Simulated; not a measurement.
# Pt3Ho, a composed functional: a self-consistent calculation at fixed positions

Program: an electronic-structure code (development build), plane waves with its own PAW datasets. The cell is a known structure type with other elements put in, then strained and with its atoms displaced. It was generated, and needn't be a real material.

## Input

Lengths are in Å, energies in eV and positions fractional. Keys for the starting density, mixing and convergence are left out.

```yaml
crystal:
  lattice:
    - [4.189038, 0.001706, -0.00222]
    - [0.001706, 4.178626, -0.000668]
    - [-0.00222, -0.000668, 4.188843]
  atoms:
    - { symbol: Pt, position: [0.025113, 0.446555, 0.460708] }
    - { symbol: Pt, position: [0.541552, 0.025925, 0.488534] }
    - { symbol: Pt, position: [0.49279, 0.529583, 0.971755] }
    - { symbol: Ho, position: [0.933338, 0.99696, 0.944691] }
kpoints:
  mp_grid: { grid: [4, 4, 4], shift: [0.5, 0.0, 0.5] }
magnetization:
  spin_polarized: false
scf:
  occupations: { method: fermi_dirac }
  lower_state_search: "off"
hamiltonian:
  pseudopotentials: { kind: paw }
  xc: { exchange: { pbe: 0.9, slater: 0.1 }, correlation: vwn5 }
basis:
  ecutwfc: 420
```

## Result

- Free energy: -49102.9063 eV per cell, -12275.7266 eV per atom (its zero depends on the PAW datasets)
- Energy extrapolated to zero smearing: -49102.5217 eV per cell
- Valence electrons: 75
- k-points at the start of the run: 32
- Spin: not polarised

Electrons near each atom are the smooth valence density's integral over a sphere (radii in Å: Pt 1.40, Ho 1.40). The spheres may overlap, only waves up to 11 Å⁻¹ are summed, and the values aren't ionic charges.

| Atom | Electrons |
|---|---|
| Pt 1 | 16.99 |
| Pt 2 | 17.06 |
| Pt 3 | 16.98 |
| Ho 4 | 19.27 |

Long-wave Fourier components of the smooth valence density, as its integral over the cell times exp(-iG·r), in electrons:

| h k l | d, Å | Re | Im |
|---|---|---|---|
| 1 0 0 | 4.189 | 1.48 | 7.47 |
| 0 0 1 | 4.189 | 1.84 | 3.66 |
| 0 1 0 | 4.179 | 3.38 | -3.91 |
| 1 0 -1 | 2.964 | 3.02 | 3.12 |
| 1 0 1 | 2.961 | -0.99 | 3.98 |
| 1 1 0 | 2.960 | 2.45 | 6.72 |
| 0 1 -1 | 2.959 | 2.92 | 2.95 |
| 0 1 1 | 2.958 | 0.06 | 11.8 |
| 1 -1 0 | 2.957 | 2.70 | 13.9 |
| 1 1 -1 | 2.418 | 35.6 | -6.31 |
| 1 -1 -1 | 2.416 | 34.7 | -6.16 |
| 1 1 1 | 2.416 | 32.4 | 8.94 |
| 1 -1 1 | 2.415 | 33.0 | 8.82 |
| 2 0 0 | 2.095 | 26.1 | 2.31 |

This state isn't known to be the ground state.
